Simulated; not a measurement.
# B8Os6Sc2, a composed functional: a self-consistent calculation at fixed positions

Program: an electronic-structure code (development build), plane waves with its own PAW datasets. The cell is strained, with displaced atoms. It was generated, and needn't be a real material.

## Input

Lengths are in Å, energies in eV and positions fractional. Keys for the starting density, mixing and convergence are left out.

```yaml
crystal:
  lattice:
    - [2.924523, -0.008881, -0.017474]
    - [1.480017, -6.004264, 0.090826]
    - [0.058156, 0.165738, -9.980124]
  atoms:
    - { symbol: B, position: [0.622514, 0.735245, 0.75922] }
    - { symbol: B, position: [0.345067, 0.316207, 0.258403] }
    - { symbol: Os, position: [0.258926, 0.595601, 0.396611] }
    - { symbol: Os, position: [0.851378, 0.40824, 0.901792] }
    - { symbol: Os, position: [0.810659, 0.411404, 0.609424] }
    - { symbol: Os, position: [0.20781, 0.559914, 0.119894] }
    - { symbol: B, position: [0.321723, 0.26323, 0.739361] }
    - { symbol: B, position: [0.590657, 0.734607, 0.251369] }
    - { symbol: Sc, position: [0.474982, 0.997547, 0.995455] }
    - { symbol: Sc, position: [0.540572, 0.96878, 0.501381] }
    - { symbol: B, position: [0.146505, 0.708654, 0.880991] }
    - { symbol: B, position: [0.857987, 0.308937, 0.374168] }
    - { symbol: B, position: [0.829957, 0.323435, 0.10891] }
    - { symbol: B, position: [0.152698, 0.706091, 0.611534] }
    - { symbol: Os, position: [0.044457, 0.968641, 0.755236] }
    - { symbol: Os, position: [0.975483, 0.020172, 0.250956] }
kpoints:
  mp_grid: { grid: [6, 3, 2], shift: [0.5, 0.0, 0.5] }
magnetization:
  spin_polarized: false
scf:
  occupations: { method: fermi_dirac }
  lower_state_search: "off"
hamiltonian:
  pseudopotentials: { kind: paw }
  xc: { exchange: { rpbe: 0.35, pbe: 0.65 }, correlation: lyp }
basis:
  ecutwfc: 420
```

## Result

- Free energy: -73779.7439 eV per cell, -4611.2340 eV per atom (its zero depends on the PAW datasets)
- Energy extrapolated to zero smearing: -73779.6895 eV per cell
- Valence electrons: 142
- k-points at the start of the run: 18
- Spin: not polarised

Electrons near each atom are the smooth valence density's integral over a sphere (radii in Å: B 1.15, Os 1.40, Sc 1.40). The spheres may overlap, only waves up to 11 Å⁻¹ are summed, and the values aren't ionic charges.

| Atom | Electrons |
|---|---|
| B 1 | 3.50 |
| B 2 | 3.47 |
| Os 3 | 15.38 |
| Os 4 | 15.15 |
| Os 5 | 15.15 |
| Os 6 | 15.55 |
| B 7 | 3.25 |
| B 8 | 3.33 |
| Sc 9 | 9.79 |
| Sc 10 | 9.82 |
| B 11 | 3.22 |
| B 12 | 3.25 |
| B 13 | 3.44 |
| B 14 | 3.23 |
| Os 15 | 15.71 |
| Os 16 | 15.25 |

Long-wave Fourier components of the smooth valence density, as its integral over the cell times exp(-iG·r), in electrons:

| h k l | d, Å | Re | Im |
|---|---|---|---|
| 0 0 1 | 9.976 | -0.04 | -0.83 |
| 0 1 0 | 5.997 | -6.61 | 1.40 |
| 0 1 -1 | 5.217 | -6.65 | -6.95 |
| 0 1 1 | 5.066 | 6.12 | -1.37 |
| 0 0 2 | 4.988 | -5.22 | 0.73 |
| 0 1 -2 | 3.899 | -11.7 | -3.71 |
| 0 1 2 | 3.774 | -16.2 | 2.78 |
| 0 0 3 | 3.325 | -0.97 | 2.39 |
| 0 2 0 | 2.999 | 37.7 | 7.16 |
| 0 1 -3 | 2.950 | -14.3 | -3.70 |
| 0 2 -1 | 2.898 | 24.4 | 3.41 |
| 0 1 3 | 2.868 | 14.6 | -3.43 |
| 0 2 1 | 2.846 | -18.1 | -1.97 |
| 1 1 0 | 2.845 | 12.3 | -3.47 |

This state isn't known to be the ground state.
